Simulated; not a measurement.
# La4Ru8Si8, PBEsol: a self-consistent calculation at fixed positions

Program: an electronic-structure code (development build), plane waves with its own PAW datasets. The cell is a crystal's, with a point defect. It was generated, and needn't be a real material.

## Input

Lengths are in Å, energies in eV and positions fractional. Keys for the starting density, mixing and convergence are left out.

```yaml
crystal:
  lattice:
    - [1.931229, 6.235505, 4.993168]
    - [6.176924, -2.153613, 4.926209]
    - [2.116936, 2.054848, -5.041827]
  atoms:
    - { symbol: La, position: [0.989514, 0.995796, 0.006758] }
    - { symbol: La, position: [0.030833, 0.489725, 0.509089] }
    - { symbol: La, position: [0.491862, 0.251703, 0.756479] }
    - { symbol: La, position: [0.488439, 0.764894, 0.233212] }
    - { symbol: Ru, position: [0.40471, 0.44086, 0.348687] }
    - { symbol: Si, position: [0.364263, 0.933173, 0.790676] }
    - { symbol: Ru, position: [0.859998, 0.177388, 0.549161] }
    - { symbol: Ru, position: [0.881463, 0.690266, 0.055386] }
    - { symbol: Ru, position: [0.113205, 0.330885, 0.960428] }
    - { symbol: Ru, position: [0.147386, 0.822795, 0.424974] }
    - { symbol: Ru, position: [0.630249, 0.044588, 0.214867] }
    - { symbol: Ru, position: [0.614872, 0.550145, 0.681158] }
    - { symbol: Ru, position: [0.194566, 0.094712, 0.516425] }
    - { symbol: Si, position: [0.195608, 0.585249, 0.01715] }
    - { symbol: Si, position: [0.69599, 0.319241, 0.251526] }
    - { symbol: Si, position: [0.679704, 0.85972, 0.780258] }
    - { symbol: Si, position: [0.316393, 0.149386, 0.222148] }
    - { symbol: Si, position: [0.295206, 0.67832, 0.746442] }
    - { symbol: Si, position: [0.820877, 0.411226, 0.956825] }
    - { symbol: Si, position: [0.840891, 0.896615, 0.483084] }
kpoints:
  mp_grid: { grid: [3, 3, 4], shift: [0.5, 0.5, 0.5] }
magnetization:
  spin_polarized: false
scf:
  occupations: { method: fermi_dirac }
  lower_state_search: "off"
hamiltonian:
  pseudopotentials: { kind: paw }
  xc: pbesol
basis:
  ecutwfc: 420
```

## Result

- Free energy: -76160.1544 eV per cell, -3808.0077 eV per atom (its zero depends on the PAW datasets)
- Energy extrapolated to zero smearing: -76159.9220 eV per cell
- Valence electrons: 204
- k-points at the start of the run: 18
- Spin: not polarised

Electrons near each atom are the smooth valence density's integral over a sphere (radii in Å: La 1.40, Ru 1.40, Si 1.40). The spheres may overlap, only waves up to 11 Å⁻¹ are summed, and the values aren't ionic charges.

| Atom | Electrons |
|---|---|
| La 1 | 8.34 |
| La 2 | 8.29 |
| La 3 | 8.32 |
| La 4 | 8.34 |
| Ru 5 | 15.32 |
| Si 6 | 3.69 |
| Ru 7 | 15.43 |
| Ru 8 | 15.34 |
| Ru 9 | 15.42 |
| Ru 10 | 15.52 |
| Ru 11 | 15.43 |
| Ru 12 | 15.29 |
| Ru 13 | 15.63 |
| Si 14 | 3.90 |
| Si 15 | 3.81 |
| Si 16 | 3.59 |
| Si 17 | 3.80 |
| Si 18 | 3.90 |
| Si 19 | 3.95 |
| Si 20 | 3.94 |

Long-wave Fourier components of the smooth valence density, as its integral over the cell times exp(-iG·r), in electrons:

| h k l | d, Å | Re | Im |
|---|---|---|---|
| 1 0 0 | 7.704 | 9.18 | -3.92 |
| 0 1 0 | 7.333 | 0.99 | -9.51 |
| 1 1 0 | 6.380 | 6.37 | 1.36 |
| 0 0 1 | 5.486 | -17.8 | -11.1 |
| 0 1 -1 | 5.211 | -19.2 | 22.3 |
| 1 1 -1 | 5.014 | -62.1 | 8.57 |
| 1 -1 0 | 4.646 | 14.3 | -0.21 |
| 1 0 -1 | 4.609 | 11.0 | 7.87 |
| 1 0 1 | 4.340 | 1.88 | 19.0 |
| 2 1 0 | 3.946 | -16.3 | -7.61 |
| 0 1 1 | 3.868 | 2.45 | -4.16 |
| 2 0 0 | 3.852 | 6.67 | -15.9 |
| 1 -1 1 | 3.847 | 4.47 | 16.9 |
| 1 2 0 | 3.794 | 5.04 | 2.97 |

This state isn't known to be the ground state.
